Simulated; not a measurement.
# Cs2Y2Cd2Se6, PBE with spin-orbit coupling: a self-consistent calculation at fixed positions

Program: an electronic-structure code (development build), plane waves with its own PAW datasets. The cell matches entry 4313788 of the Crystallography Open Database, at 1.021 times its volume per atom.

## Input

Lengths are in Å, energies in eV and positions fractional. Keys for the starting density, mixing and convergence are left out.

```yaml
crystal:
  lattice:
    - [4.268427, 0.0, 0.0]
    - [2.134214, -7.96516, 0.0]
    - [0.0, 0.0, -11.141757]
  atoms:
    - { symbol: Cs, position: [0.74239, 0.51522, 0.75] }
    - { symbol: Cs, position: [0.25761, 0.48478, 0.25] }
    - { symbol: "Y", position: [0.0, 0.0, 0.0] }
    - { symbol: "Y", position: [0.0, 0.0, 0.5] }
    - { symbol: Cd, position: [0.45766, 0.08468, 0.75] }
    - { symbol: Cd, position: [0.54234, 0.91532, 0.25] }
    - { symbol: Se, position: [0.37962, 0.24076, 0.95493] }
    - { symbol: Se, position: [0.62038, 0.75924, 0.45493] }
    - { symbol: Se, position: [0.62038, 0.75924, 0.04507] }
    - { symbol: Se, position: [0.37962, 0.24076, 0.54507] }
    - { symbol: Se, position: [0.05921, 0.88158, 0.75] }
    - { symbol: Se, position: [0.94079, 0.11842, 0.25] }
kpoints:
  mp_grid: { grid: [5, 3, 2], shift: [0.0, 0.0, 0.0] }
magnetization:
  noncollinear: true
  spin_orbit: true
scf:
  occupations: { method: fermi_dirac }
hamiltonian:
  pseudopotentials: { kind: paw_fr }
  xc: pbe
basis:
  ecutwfc: 420
```

## Result

- Free energy: -68395.1370 eV per cell, -5699.5947 eV per atom (its zero depends on the PAW datasets)
- Energy extrapolated to zero smearing: -68395.1370 eV per cell
- Valence electrons: 176
- k-points at the start of the run: 16
- Spin: spinor wavefunctions, with every site's spin moment under 0.01 μB

Electrons near each atom are the smooth valence density's integral over a sphere (radii in Å: Cs 1.40, Y 1.40, Cd 1.40, Se 1.40). The spheres may overlap, only waves up to 11 Å⁻¹ are summed, and the values aren't ionic charges.

| Atom | Electrons |
|---|---|
| Cs 1 | 6.70 |
| Cs 2 | 6.70 |
| Y 3 | 8.74 |
| Y 4 | 8.74 |
| Cd 5 | 18.84 |
| Cd 6 | 18.84 |
| Se 7 | 15.07 |
| Se 8 | 15.07 |
| Se 9 | 15.07 |
| Se 10 | 15.07 |
| Se 11 | 15.10 |
| Se 12 | 15.10 |

Long-wave Fourier components of the smooth valence density, as its integral over the cell times exp(-iG·r), in electrons:

| h k l | d, Å | Re | Im |
|---|---|---|---|
| 0 1 0 | 7.965 | 62.1 | 0.00 |
| 0 1 1 | 6.480 | 13.6 | 0.00 |
| 0 1 -1 | 6.480 | -13.6 | 0.00 |
| 0 0 2 | 5.571 | -11.0 | 0.00 |
| 0 1 2 | 4.565 | -19.9 | 0.00 |
| 0 1 -2 | 4.565 | -19.9 | 0.00 |
| 1 0 0 | 4.123 | -30.8 | 0.00 |
| 1 1 0 | 4.123 | -30.8 | 0.00 |
| 0 2 0 | 3.983 | -10.7 | 0.00 |
| 1 0 1 | 3.867 | 18.0 | 0.00 |
| 1 0 -1 | 3.867 | -18.0 | 0.00 |
| 1 1 1 | 3.867 | -18.0 | 0.00 |
| 1 1 -1 | 3.867 | 18.0 | 0.00 |
| 0 2 1 | 3.750 | 5.13 | 0.00 |

This state isn't known to be the ground state.
